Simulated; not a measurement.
# Al3As3Se2Hg2, r2SCAN: a self-consistent calculation at fixed positions

Program: an electronic-structure code (development build), plane waves with its own PAW datasets. The cell is a stack of two films. It was generated, and needn't be a real material.

## Input

Lengths are in Å, energies in eV and positions fractional. Keys for the starting density, mixing and convergence are left out.

```yaml
crystal:
  lattice:
    - [4.128251, -0.013465, 0.09056]
    - [2.075787, -3.611669, 0.035192]
    - [0.371956, 0.047842, 16.514842]
  atoms:
    - { symbol: Al, position: [0.970082, 0.045079, 0.066386] }
    - { symbol: Al, position: [0.298298, 0.353675, 0.255549] }
    - { symbol: Al, position: [0.633812, 0.673776, 0.441171] }
    - { symbol: As, position: [0.316693, 0.342905, 0.118026] }
    - { symbol: As, position: [0.644517, 0.697806, 0.296793] }
    - { symbol: As, position: [0.969201, 0.021481, 0.480386] }
    - { symbol: Se, position: [0.04744, 0.368502, 0.697174] }
    - { symbol: Se, position: [0.399576, 0.715571, 0.913109] }
    - { symbol: Hg, position: [0.717759, 0.067911, 0.647831] }
    - { symbol: Hg, position: [0.07681, 0.379932, 0.859953] }
kpoints:
  mp_grid: { grid: [5, 5, 1], shift: [0.0, 0.5, 0.0] }
magnetization:
  spin_polarized: false
scf:
  occupations: { method: fermi_dirac }
  lower_state_search: "off"
hamiltonian:
  pseudopotentials: { kind: paw }
  xc: r2scan
basis:
  ecutwfc: 500
```

## Result

- Free energy: -54829.4909 eV per cell, -5482.9491 eV per atom (its zero depends on the PAW datasets)
- Energy extrapolated to zero smearing: -54829.4829 eV per cell
- Valence electrons: 126
- k-points at the start of the run: 13
- Spin: not polarised

Electrons near each atom are the smooth valence density's integral over a sphere (radii in Å: Al 1.40, As 1.40, Se 1.40, Hg 1.40). The spheres may overlap, only waves up to 11 Å⁻¹ are summed, and the values aren't ionic charges.

| Atom | Electrons |
|---|---|
| Al 1 | 1.85 |
| Al 2 | 2.27 |
| Al 3 | 2.18 |
| As 4 | 14.34 |
| As 5 | 14.36 |
| As 6 | 14.21 |
| Se 7 | 15.22 |
| Se 8 | 15.15 |
| Hg 9 | 18.71 |
| Hg 10 | 18.71 |

Long-wave Fourier components of the smooth valence density, as its integral over the cell times exp(-iG·r), in electrons:

| h k l | d, Å | Re | Im |
|---|---|---|---|
| 0 0 1 | 16.503 | 0.83 | 23.0 |
| 0 0 2 | 8.251 | -9.55 | 1.76 |
| 0 0 3 | 5.501 | 1.69 | 12.3 |
| 0 0 4 | 4.126 | -26.9 | 18.0 |
| 0 1 0 | 3.605 | -7.01 | -13.0 |
| 1 1 0 | 3.591 | -12.9 | -3.49 |
| 1 0 0 | 3.570 | 10.9 | -2.67 |
| 1 1 1 | 3.535 | -12.7 | -10.0 |
| 0 1 -1 | 3.526 | -44.7 | 1.01 |
| 1 0 1 | 3.520 | -11.1 | -8.40 |
| 0 1 1 | 3.518 | -9.70 | 0.91 |
| 1 1 -1 | 3.483 | -11.8 | -1.58 |
| 1 0 -1 | 3.460 | -15.8 | -51.0 |
| 1 1 2 | 3.337 | 62.8 | 8.60 |

This state isn't known to be the ground state.
